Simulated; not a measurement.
# As4, PBE: a self-consistent calculation at fixed positions

Program: an electronic-structure code (development build), plane waves with its own PAW datasets. The cell is a known structure type with other elements put in, at an estimated volume. It was generated, and needn't be a real material.

## Input

Lengths are in Å, energies in eV and positions fractional. Keys for the starting density, mixing and convergence are left out.

```yaml
crystal:
  lattice:
    - [-3.574469, 0.0, 0.0]
    - [0.0, -4.729962, 0.0]
    - [1.787235, 0.0, 5.669475]
  atoms:
    - { symbol: As, position: [0.098, 0.91, 0.196] }
    - { symbol: As, position: [0.598, 0.59, 0.196] }
    - { symbol: As, position: [0.902, 0.09, 0.804] }
    - { symbol: As, position: [0.402, 0.41, 0.804] }
kpoints:
  mp_grid: { grid: [5, 4, 3], shift: [0.0, 0.0, 0.5] }
magnetization:
  spin_polarized: false
scf:
  occupations: { method: gaussian, width: 0.0826 }
  lower_state_search: "off"
hamiltonian:
  pseudopotentials: { kind: paw }
  xc: pbe
basis:
  ecutwfc: 420
```

## Result

- Free energy: -19423.8301 eV per cell, -4855.9575 eV per atom (its zero depends on the PAW datasets)
- Energy extrapolated to zero smearing: -19423.8299 eV per cell
- Valence electrons: 60
- k-points at the start of the run: 24
- Spin: not polarised

Electrons near each atom are the smooth valence density's integral over a sphere (radii in Å: As 1.40). The spheres may overlap, only waves up to 11 Å⁻¹ are summed, and the values aren't ionic charges.

| Atom | Electrons |
|---|---|
| As 1 | 14.27 |
| As 2 | 14.27 |
| As 3 | 14.27 |
| As 4 | 14.27 |

Long-wave Fourier components of the smooth valence density, as its integral over the cell times exp(-iG·r), in electrons:

| h k l | d, Å | Re | Im |
|---|---|---|---|
| 0 0 1 | 5.670 | 17.4 | 0.00 |
| 0 1 1 | 3.632 | 22.5 | 0.00 |
| 0 1 -1 | 3.632 | -22.5 | 0.00 |
| 0 0 2 | 2.835 | -30.0 | 0.00 |
| 1 1 -1 | 2.766 | 26.3 | 0.00 |
| 1 -1 -1 | 2.766 | 26.3 | 0.00 |
| 1 1 0 | 2.766 | 26.3 | 0.00 |
| 1 -1 0 | 2.766 | 26.3 | 0.00 |
| 0 1 2 | 2.432 | 11.7 | 0.00 |
| 0 1 -2 | 2.432 | -11.7 | 0.00 |
| 0 2 0 | 2.365 | 14.3 | 0.00 |
| 1 1 -2 | 2.276 | -7.58 | 0.00 |
| 1 -1 -2 | 2.276 | -7.58 | 0.00 |
| 1 1 1 | 2.276 | -7.58 | 0.00 |

This state isn't known to be the ground state.
